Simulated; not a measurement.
# O8Ag2La2Ti2, a composed functional: a self-consistent calculation at fixed positions

Program: an electronic-structure code (development build), plane waves with its own PAW datasets. The cell is strained, with displaced atoms. It was generated, and needn't be a real material.

## Input

Lengths are in Å, energies in eV and positions fractional. Keys for the starting density, mixing and convergence are left out.

```yaml
crystal:
  lattice:
    - [3.79718, 0.019812, -0.011945]
    - [0.019812, 3.861059, 0.025946]
    - [-0.042319, 0.09192, 13.544098]
  atoms:
    - { symbol: O, position: [0.01315, 0.993935, 0.245427] }
    - { symbol: O, position: [0.513871, 0.470391, 0.243188] }
    - { symbol: O, position: [0.495024, 0.527369, 0.762909] }
    - { symbol: O, position: [0.984593, 0.009756, 0.754285] }
    - { symbol: Ag, position: [0.009354, 0.500891, 0.581568] }
    - { symbol: Ag, position: [0.486228, 0.00824, 0.421187] }
    - { symbol: La, position: [0.997826, 0.484614, 0.89008] }
    - { symbol: La, position: [0.501121, 0.994994, 0.106487] }
    - { symbol: Ti, position: [0.003204, 0.510835, 0.275139] }
    - { symbol: Ti, position: [0.489621, 0.997868, 0.724305] }
    - { symbol: O, position: [0.986158, 0.499024, 0.078814] }
    - { symbol: O, position: [0.514139, 0.990773, 0.92119] }
    - { symbol: O, position: [0.001519, 0.494846, 0.401556] }
    - { symbol: O, position: [0.507259, 0.012713, 0.591169] }
kpoints:
  mp_grid: { grid: [5, 5, 2], shift: [0.5, 0.5, 0.0] }
magnetization:
  spin_polarized: false
scf:
  occupations: { method: fermi_dirac, width: 0.0674 }
  lower_state_search: "off"
hamiltonian:
  pseudopotentials: { kind: paw }
  xc: { exchange: { b88: 0.21, pbe: 0.79 }, correlation: lda }
basis:
  ecutwfc: 420
```

## Result

- Free energy: -37604.4773 eV per cell, -2686.0341 eV per atom (its zero depends on the PAW datasets)
- Energy extrapolated to zero smearing: -37604.4773 eV per cell
- Valence electrons: 132
- k-points at the start of the run: 26
- Spin: not polarised

Electrons near each atom are the smooth valence density's integral over a sphere (radii in Å: O 0.95, Ag 1.40, La 1.40, Ti 1.40). The spheres may overlap, only waves up to 11 Å⁻¹ are summed, and the values aren't ionic charges.

| Atom | Electrons |
|---|---|
| O 1 | 5.76 |
| O 2 | 5.77 |
| O 3 | 5.77 |
| O 4 | 5.77 |
| Ag 5 | 17.79 |
| Ag 6 | 17.81 |
| La 7 | 8.15 |
| La 8 | 8.14 |
| Ti 9 | 12.30 |
| Ti 10 | 12.01 |
| O 11 | 5.63 |
| O 12 | 5.64 |
| O 13 | 5.70 |
| O 14 | 5.64 |

Long-wave Fourier components of the smooth valence density, as its integral over the cell times exp(-iG·r), in electrons:

| h k l | d, Å | Re | Im |
|---|---|---|---|
| 0 0 1 | 13.543 | -18.4 | 0.17 |
| 0 0 2 | 6.771 | -10.2 | 0.31 |
| 0 0 3 | 4.514 | 0.92 | 0.20 |
| 0 1 0 | 3.861 | 0.13 | -0.82 |
| 1 0 0 | 3.797 | 0.05 | -1.24 |
| 0 1 1 | 3.726 | -1.35 | 7.05 |
| 0 1 -1 | 3.700 | 0.33 | -5.17 |
| 1 0 -1 | 3.662 | 0.11 | 8.80 |
| 1 0 1 | 3.650 | -0.48 | -3.46 |
| 0 0 4 | 3.386 | 0.11 | -1.20 |
| 0 1 2 | 3.374 | 1.27 | 6.73 |
| 0 1 -2 | 3.334 | 0.32 | -8.57 |
| 1 0 -2 | 3.321 | -1.48 | 8.15 |
| 1 0 2 | 3.303 | -0.67 | -8.57 |

This state isn't known to be the ground state.
